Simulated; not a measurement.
# CrAgCs2F6, PBE +U: a self-consistent calculation at fixed positions

Program: an electronic-structure code (development build), plane waves with its own PAW datasets. The cell is a known structure type with other elements put in, at an estimated volume. It was generated, and needn't be a real material.

## Input

Lengths are in Å, energies in eV and positions fractional. Keys for the starting density, mixing and convergence are left out.

```yaml
crystal:
  lattice:
    - [0.0, 4.23347815, 4.23347815]
    - [4.23347815, 0.0, 4.23347815]
    - [4.23347815, 4.23347815, 0.0]
  atoms:
    - { symbol: Cr, position: [0.0, 0.0, 0.0], spin: 3.0 }
    - { symbol: Ag, position: [0.5, 0.5, 0.5] }
    - { symbol: Cs, position: [0.25, 0.25, 0.25] }
    - { symbol: Cs, position: [0.75, 0.75, 0.75] }
    - { symbol: F, position: [0.775187437, 0.224812563, 0.224812563] }
    - { symbol: F, position: [0.224812563, 0.775187437, 0.775187437] }
    - { symbol: F, position: [0.224812563, 0.775187437, 0.224812563] }
    - { symbol: F, position: [0.775187437, 0.224812563, 0.775187437] }
    - { symbol: F, position: [0.224812563, 0.224812563, 0.775187437] }
    - { symbol: F, position: [0.775187437, 0.775187437, 0.224812563] }
kpoints:
  mp_grid: { grid: [4, 4, 4], shift: [0.0, 0.0, 0.0] }
magnetization:
  spin_polarized: true
scf:
  occupations: { method: fermi_dirac, width: 0.0301 }
hamiltonian:
  pseudopotentials: { kind: paw }
  xc: pbe
  hubbard:
    projectors: all-electron-ortho-atomic
    sites: [{ species: Cr, l: d, u_eff: 3.92 }]
basis:
  ecutwfc: 420
```

## Result

- Free energy: -27164.9997 eV per cell, -2716.5000 eV per atom (its zero depends on the PAW datasets)
- Energy extrapolated to zero smearing: -27164.9997 eV per cell
- Valence electrons: 93
- k-points at the start of the run: 8
- Spin: collinear
- Total spin moment of the cell: about 3.0 μB

Electrons near each atom are the smooth valence density's integral over a sphere (radii in Å: Cr 1.40, Ag 1.40, Cs 1.40, F 0.96). The spheres may overlap, only waves up to 11 Å⁻¹ are summed, and the values aren't ionic charges. The spin moments are the program's own, from other spheres that don't overlap.

| Atom | Electrons | Spin moment, μB |
|---|---|---|
| Cr 1 | 14.40 | 2.40 |
| Ag 2 | 17.93 | -0.02 |
| Cs 3 | 6.74 | 0.00 |
| Cs 4 | 6.74 | 0.00 |
| F 5 | 6.75 | 0.01 |
| F 6 | 6.75 | 0.01 |
| F 7 | 6.75 | 0.01 |
| F 8 | 6.75 | 0.01 |
| F 9 | 6.75 | 0.01 |
| F 10 | 6.75 | 0.01 |

Eigenvalues of the Hubbard occupation matrices (spin up; spin down):

- Cr 1 3d: 0.27 0.27 0.98 0.98 0.98; 0.09 0.09 0.09 0.20 0.20

Long-wave Fourier components of the smooth valence density, as its integral over the cell times exp(-iG·r), in electrons:

| h k l | d, Å | Re | Im |
|---|---|---|---|
| 0 0 1 | 4.888 | 1.60 | 0.00 |
| 0 1 0 | 4.888 | 1.60 | 0.00 |
| 1 0 0 | 4.888 | 1.60 | 0.00 |
| 1 1 1 | 4.888 | 1.60 | 0.00 |
| 0 1 1 | 4.234 | 29.2 | 0.00 |
| 1 0 1 | 4.234 | 29.2 | 0.00 |
| 1 1 0 | 4.234 | 29.2 | 0.00 |
| 0 1 -1 | 2.994 | 17.9 | 0.00 |
| 1 0 -1 | 2.994 | 17.9 | 0.00 |
| 1 1 2 | 2.994 | 17.9 | 0.00 |
| 1 2 1 | 2.994 | 17.9 | 0.00 |
| 1 -1 0 | 2.994 | 17.9 | 0.00 |
| 2 1 1 | 2.994 | 17.9 | 0.00 |
| 0 1 2 | 2.553 | -4.36 | 0.00 |

This state isn't known to be the ground state.
